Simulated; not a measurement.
# Ag3Sn3Er3, PBE: a self-consistent calculation at fixed positions

Program: an electronic-structure code (development build), plane waves with its own PAW datasets. The cell is a known structure type with other elements put in, then strained and with its atoms displaced. It was generated, and needn't be a real material.

## Input

Lengths are in Å, energies in eV and positions fractional. Keys for the starting density, mixing and convergence are left out.

```yaml
crystal:
  lattice:
    - [3.461064, 6.216244, -0.059659]
    - [-3.484557, 6.229808, -0.034837]
    - [-0.014639, -0.032175, 4.168637]
  atoms:
    - { symbol: Ag, position: [0.225337, 0.756177, 0.468196] }
    - { symbol: Ag, position: [0.712055, 0.020078, 0.538887] }
    - { symbol: Ag, position: [0.985108, 0.267103, 0.509451] }
    - { symbol: Sn, position: [0.016163, 0.99248, 0.004122] }
    - { symbol: Sn, position: [0.340581, 0.324274, 0.49974] }
    - { symbol: Sn, position: [0.687879, 0.665186, 0.517666] }
    - { symbol: Er, position: [0.634162, 0.384946, 0.990943] }
    - { symbol: Er, position: [0.408366, 0.996599, 0.019604] }
    - { symbol: Er, position: [0.000352, 0.596317, 0.063582] }
kpoints:
  mp_grid: { grid: [3, 3, 4], shift: [0.5, 0.5, 0.5] }
magnetization:
  spin_polarized: false
scf:
  occupations: { method: fermi_dirac }
  lower_state_search: "off"
hamiltonian:
  pseudopotentials: { kind: paw }
  xc: pbe
basis:
  ecutwfc: 420
```

## Result

- Free energy: -77103.2106 eV per cell, -8567.0234 eV per atom (its zero depends on the PAW datasets)
- Energy extrapolated to zero smearing: -77102.3676 eV per cell
- Valence electrons: 165
- k-points at the start of the run: 18
- Spin: not polarised

Electrons near each atom are the smooth valence density's integral over a sphere (radii in Å: Ag 1.40, Sn 1.40, Er 1.40). The spheres may overlap, only waves up to 11 Å⁻¹ are summed, and the values aren't ionic charges.

| Atom | Electrons |
|---|---|
| Ag 1 | 18.31 |
| Ag 2 | 18.42 |
| Ag 3 | 18.37 |
| Sn 4 | 12.71 |
| Sn 5 | 12.71 |
| Sn 6 | 12.71 |
| Er 7 | 20.16 |
| Er 8 | 20.16 |
| Er 9 | 20.20 |

Long-wave Fourier components of the smooth valence density, as its integral over the cell times exp(-iG·r), in electrons:

| h k l | d, Å | Re | Im |
|---|---|---|---|
| 1 1 0 | 6.222 | 0.58 | -0.20 |
| 0 1 0 | 6.075 | 5.03 | -3.25 |
| 1 0 0 | 6.055 | 6.62 | 4.98 |
| 0 0 1 | 4.168 | -4.60 | -5.50 |
| 1 2 0 | 3.568 | -7.46 | -4.21 |
| 2 1 0 | 3.555 | 3.31 | 0.65 |
| 1 1 -1 | 3.488 | -2.86 | -8.30 |
| 1 -1 0 | 3.473 | -20.5 | -12.9 |
| 1 0 -1 | 3.455 | 4.56 | 6.84 |
| 0 1 -1 | 3.439 | -9.82 | -4.03 |
| 1 1 1 | 3.439 | -0.56 | -0.99 |
| 0 1 1 | 3.435 | 4.68 | 5.62 |
| 1 0 1 | 3.412 | -13.0 | -5.45 |
| 2 2 0 | 3.111 | 14.1 | -3.39 |

This state isn't known to be the ground state.
